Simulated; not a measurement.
# Rb2Ca2Pb2, PBEsol: a self-consistent calculation at fixed positions

Program: an electronic-structure code (development build), plane waves with its own PAW datasets. The cell is a known structure type with other elements put in, at an estimated volume. It was generated, and needn't be a real material.

## Input

Lengths are in Å, energies in eV and positions fractional. Keys for the starting density, mixing and convergence are left out.

```yaml
crystal:
  lattice:
    - [5.273455, 0.0, 0.0]
    - [-2.636728, 4.566948, 0.0]
    - [0.0, 0.0, 7.913943]
  atoms:
    - { symbol: Rb, position: [0.3333, 0.6667, 0.25] }
    - { symbol: Rb, position: [0.6666, 0.3333, 0.75] }
    - { symbol: Ca, position: [0.0, 0.0, 0.0] }
    - { symbol: Ca, position: [0.0, 0.0, 0.5] }
    - { symbol: Pb, position: [0.3333, 0.6667, 0.75] }
    - { symbol: Pb, position: [0.6666, 0.3333, 0.25] }
kpoints:
  mp_grid: { grid: [4, 4, 3], shift: [0.0, 0.0, 0.0] }
magnetization:
  spin_polarized: false
scf:
  occupations: { method: gaussian, width: 0.0294 }
  lower_state_search: "off"
hamiltonian:
  pseudopotentials: { kind: paw }
  xc: pbesol
basis:
  ecutwfc: 420
```

## Result

- Free energy: -33530.3329 eV per cell, -5588.3888 eV per atom (its zero depends on the PAW datasets)
- Energy extrapolated to zero smearing: -33530.3321 eV per cell
- Valence electrons: 66
- k-points at the start of the run: 14
- Spin: not polarised

Electrons near each atom are the smooth valence density's integral over a sphere (radii in Å: Rb 1.40, Ca 1.40, Pb 1.40). The spheres may overlap, only waves up to 11 Å⁻¹ are summed, and the values aren't ionic charges.

| Atom | Electrons |
|---|---|
| Rb 1 | 7.61 |
| Rb 2 | 7.61 |
| Ca 3 | 8.37 |
| Ca 4 | 8.37 |
| Pb 5 | 12.14 |
| Pb 6 | 12.14 |

Long-wave Fourier components of the smooth valence density, as its integral over the cell times exp(-iG·r), in electrons:

| h k l | d, Å | Re | Im |
|---|---|---|---|
| 0 1 0 | 4.567 | -1.96 | 0.00 |
| 1 -1 0 | 4.567 | -1.97 | -0.01 |
| 1 0 0 | 4.567 | -1.97 | -0.01 |
| 0 0 2 | 3.957 | -16.7 | 0.00 |
| 0 1 1 | 3.956 | -7.05 | 0.00 |
| 0 1 -1 | 3.956 | 7.05 | 0.00 |
| 1 -1 1 | 3.956 | -7.05 | 0.00 |
| 1 -1 -1 | 3.956 | 7.05 | 0.00 |
| 1 0 1 | 3.956 | 7.05 | 0.00 |
| 1 0 -1 | 3.956 | -7.05 | 0.00 |
| 0 1 2 | 2.991 | 22.5 | 0.00 |
| 0 1 -2 | 2.991 | 22.5 | 0.00 |
| 1 0 2 | 2.991 | 22.5 | 0.00 |
| 1 0 -2 | 2.991 | 22.5 | 0.00 |

This state isn't known to be the ground state.
